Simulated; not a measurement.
# Ce2Cs2Se6Zn2, PBE: a self-consistent calculation at fixed positions

Program: an electronic-structure code (development build), plane waves with its own PAW datasets. The cell is disordered. It was generated, and needn't be a real material.

## Input

Lengths are in Å, energies in eV and positions fractional. Keys for the starting density, mixing and convergence are left out.

```yaml
crystal:
  lattice:
    - [8.543224, 0.902491, 0.812079]
    - [-1.141414, 7.981755, -0.117701]
    - [0.214987, -0.068375, 5.515283]
  atoms:
    - { symbol: Ce, position: [0.082313, 0.832686, 0.704821] }
    - { symbol: Ce, position: [0.686316, 0.470234, 0.35426] }
    - { symbol: Cs, position: [0.23711, 0.380577, 0.563198] }
    - { symbol: Cs, position: [0.746925, 0.948691, 0.230704] }
    - { symbol: Se, position: [0.871303, 0.490015, 0.818975] }
    - { symbol: Se, position: [0.598929, 0.637868, 0.880476] }
    - { symbol: Se, position: [0.11087, 0.138659, 0.097282] }
    - { symbol: Se, position: [0.449939, 0.873607, 0.691469] }
    - { symbol: Se, position: [0.351119, 0.987628, 0.23739] }
    - { symbol: Se, position: [0.018679, 0.648036, 0.209533] }
    - { symbol: Zn, position: [0.723492, 0.199598, 0.747687] }
    - { symbol: Zn, position: [0.452006, 0.27446, 0.015231] }
kpoints:
  mp_grid: { grid: [2, 3, 4], shift: [0.0, 0.5, 0.0] }
magnetization:
  spin_polarized: false
scf:
  occupations: { method: fermi_dirac }
  lower_state_search: "off"
hamiltonian:
  pseudopotentials: { kind: paw }
  xc: pbe
basis:
  ecutwfc: 420
```

## Result

- Free energy: -63950.8070 eV per cell, -5329.2339 eV per atom (its zero depends on the PAW datasets)
- Energy extrapolated to zero smearing: -63950.4491 eV per cell
- Valence electrons: 162
- k-points at the start of the run: 14
- Spin: not polarised

Electrons near each atom are the smooth valence density's integral over a sphere (radii in Å: Ce 1.40, Cs 1.40, Se 1.40, Zn 1.40). The spheres may overlap, only waves up to 11 Å⁻¹ are summed, and the values aren't ionic charges.

| Atom | Electrons |
|---|---|
| Ce 1 | 9.21 |
| Ce 2 | 9.28 |
| Cs 3 | 6.70 |
| Cs 4 | 6.70 |
| Se 5 | 14.99 |
| Se 6 | 14.93 |
| Se 7 | 14.87 |
| Se 8 | 14.85 |
| Se 9 | 14.83 |
| Se 10 | 14.98 |
| Zn 11 | 11.05 |
| Zn 12 | 11.02 |

Long-wave Fourier components of the smooth valence density, as its integral over the cell times exp(-iG·r), in electrons:

| h k l | d, Å | Re | Im |
|---|---|---|---|
| 1 0 0 | 8.549 | -5.82 | 3.63 |
| 0 1 0 | 8.055 | -0.04 | 5.36 |
| 1 -1 0 | 5.965 | -12.7 | -33.0 |
| 1 1 0 | 5.766 | -15.6 | -28.9 |
| 0 0 1 | 5.470 | 25.2 | 6.84 |
| 1 0 1 | 4.907 | -19.4 | -11.5 |
| 0 1 -1 | 4.585 | 1.88 | 4.49 |
| 0 1 1 | 4.468 | -8.17 | -22.5 |
| 1 0 -1 | 4.357 | 22.9 | 15.8 |
| 1 -1 1 | 4.276 | 2.75 | -23.2 |
| 2 0 0 | 4.275 | 12.9 | -5.05 |
| 1 1 1 | 4.110 | 7.92 | 4.18 |
| 0 2 0 | 4.027 | 7.03 | -8.13 |
| 1 1 -1 | 3.840 | -17.6 | -20.0 |

This state isn't known to be the ground state.
